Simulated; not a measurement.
# Te2I2Bi2, a composed functional: a self-consistent calculation at fixed positions

Program: an electronic-structure code (development build), plane waves with its own PAW datasets. The cell is strained, with displaced atoms. It was generated, and needn't be a real material.

## Input

Lengths are in Å, energies in eV and positions fractional. Keys for the starting density, mixing and convergence are left out.

```yaml
crystal:
  lattice:
    - [6.58799, 3.680649, -0.070555]
    - [-2.248058, 3.770821, -0.011772]
    - [4.3718, -0.093152, 6.922526]
  atoms:
    - { symbol: Te, position: [0.11673, 0.216892, 0.418027] }
    - { symbol: Te, position: [0.634053, 0.696216, 0.429661] }
    - { symbol: I, position: [0.31876, 0.385345, 0.729919] }
    - { symbol: I, position: [0.790256, 0.863039, 0.721381] }
    - { symbol: Bi, position: [0.989286, 0.00855, 0.004409] }
    - { symbol: Bi, position: [0.498214, 0.4607, 0.992924] }
kpoints:
  mp_grid: { grid: [2, 3, 2], shift: [0, 0, 0] }
magnetization:
  spin_polarized: false
scf:
  occupations: { method: fermi_dirac, width: 0.1416 }
hamiltonian:
  pseudopotentials: { kind: paw }
  xc:
    exchange: hjs_pbesol
    correlation: pbesol
    exx: { coeff: 0.205, omega: 0.294 }
basis:
  ecutwfc: 420
```

## Result

The hybrid ran on the mesh above. Its free energy and density were then corrected to a 3×4×3 mesh, by adding the change that a PBEsol run showed between the two meshes.

- Free energy: -53304.1472 eV per cell, -8884.0245 eV per atom (its zero depends on the PAW datasets)
- Valence electrons: 96
- k-points at the start of the run: 8
- Spin: not polarised

Electrons near each atom are the smooth valence density's integral over a sphere (radii in Å: Te 1.40, I 1.40, Bi 1.40). The spheres may overlap, only waves up to 11 Å⁻¹ are summed, and the values aren't ionic charges.

| Atom | Electrons |
|---|---|
| Te 1 | 13.92 |
| Te 2 | 13.94 |
| I 3 | 14.98 |
| I 4 | 14.98 |
| Bi 5 | 12.58 |
| Bi 6 | 12.62 |

Long-wave Fourier components of the smooth valence density, as its integral over the cell times exp(-iG·r), in electrons:

| h k l | d, Å | Re | Im |
|---|---|---|---|
| 0 0 1 | 6.951 | -4.13 | 16.8 |
| 1 0 0 | 6.682 | -1.43 | 2.66 |
| 1 0 1 | 6.578 | -1.43 | -6.03 |
| 0 1 -1 | 4.192 | 3.44 | -2.16 |
| 0 1 0 | 4.178 | -2.40 | -2.29 |
| 1 0 -1 | 3.982 | 0.33 | 2.57 |
| 1 0 2 | 3.916 | 3.02 | 1.85 |
| 1 -1 1 | 3.840 | -6.27 | 0.47 |
| 2 0 1 | 3.771 | -2.68 | 1.18 |
| 1 1 0 | 3.747 | -2.22 | 4.35 |
| 0 0 2 | 3.475 | 8.58 | 10.9 |
| 1 -1 0 | 3.368 | 54.9 | 18.3 |
| 1 -1 2 | 3.355 | 3.25 | 4.50 |
| 2 0 0 | 3.341 | 0.48 | -5.32 |

This state isn't known to be the ground state.
